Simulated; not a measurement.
# Ag2Se4Al2, PBE: a self-consistent calculation at fixed positions

Program: an electronic-structure code (development build), plane waves with its own PAW datasets. The cell is a slab in vacuum. It was generated, and needn't be a real material.

## Input

Lengths are in Å, energies in eV and positions fractional. Keys for the starting density, mixing and convergence are left out.

```yaml
crystal:
  lattice:
    - [6.061613, 0.0, 0.0]
    - [2.876524, 6.190808, 0.0]
    - [0.0, 0.0, 22.34959204]
  atoms:
    - { symbol: Ag, position: [0.941907, 0.142704, 0.45881841] }
    - { symbol: Ag, position: [0.233404, 0.53584, 0.39976156] }
    - { symbol: Se, position: [0.24813, 0.058412, 0.54593523] }
    - { symbol: Se, position: [0.927878, 0.671812, 0.60023844] }
    - { symbol: Se, position: [0.823829, 0.836651, 0.42844831] }
    - { symbol: Se, position: [0.535295, 0.460775, 0.491355] }
    - { symbol: Al, position: [0.31846, 0.38058, 0.57236761] }
    - { symbol: Al, position: [0.63354, 0.760252, 0.51618949] }
kpoints:
  mp_grid: { grid: [4, 3, 1], shift: [0.5, 0.5, 0.0] }
magnetization:
  spin_polarized: false
scf:
  occupations: { method: fermi_dirac }
hamiltonian:
  pseudopotentials: { kind: paw }
  xc: pbe
basis:
  ecutwfc: 420
efield:
  axis: 3
  dipole_correction: true
```

## Result

- Free energy: -38134.2010 eV per cell, -4766.7751 eV per atom (its zero depends on the PAW datasets)
- Energy extrapolated to zero smearing: -38134.1944 eV per cell
- Valence electrons: 108
- k-points at the start of the run: 6
- Spin: not polarised

Electrons near each atom are the smooth valence density's integral over a sphere (radii in Å: Ag 1.40, Se 1.40, Al 1.40). The spheres may overlap, only waves up to 11 Å⁻¹ are summed, and the values aren't ionic charges.

| Atom | Electrons |
|---|---|
| Ag 1 | 18.02 |
| Ag 2 | 17.92 |
| Se 3 | 15.03 |
| Se 4 | 14.98 |
| Se 5 | 15.05 |
| Se 6 | 15.14 |
| Al 7 | 1.92 |
| Al 8 | 2.12 |

Long-wave Fourier components of the smooth valence density, as its integral over the cell times exp(-iG·r), in electrons:

| h k l | d, Å | Re | Im |
|---|---|---|---|
| 0 0 1 | 22.350 | -97.1 | -8.21 |
| 0 0 2 | 11.175 | 68.5 | 14.6 |
| 0 0 3 | 7.450 | -32.7 | -17.7 |
| 0 1 0 | 6.191 | -6.91 | 7.83 |
| 0 1 1 | 5.966 | 2.25 | -0.36 |
| 0 1 -1 | 5.966 | 5.59 | -7.78 |
| 0 0 4 | 5.587 | 1.10 | 17.4 |
| 1 0 0 | 5.497 | 21.1 | -2.85 |
| 0 1 2 | 5.415 | 5.67 | -11.3 |
| 0 1 -2 | 5.415 | 0.96 | 0.36 |
| 1 1 0 | 5.390 | 4.46 | 15.8 |
| 1 0 1 | 5.338 | -18.7 | 1.95 |
| 1 0 -1 | 5.338 | -15.5 | 1.37 |
| 1 1 1 | 5.240 | 4.22 | -21.2 |

This state isn't known to be the ground state.
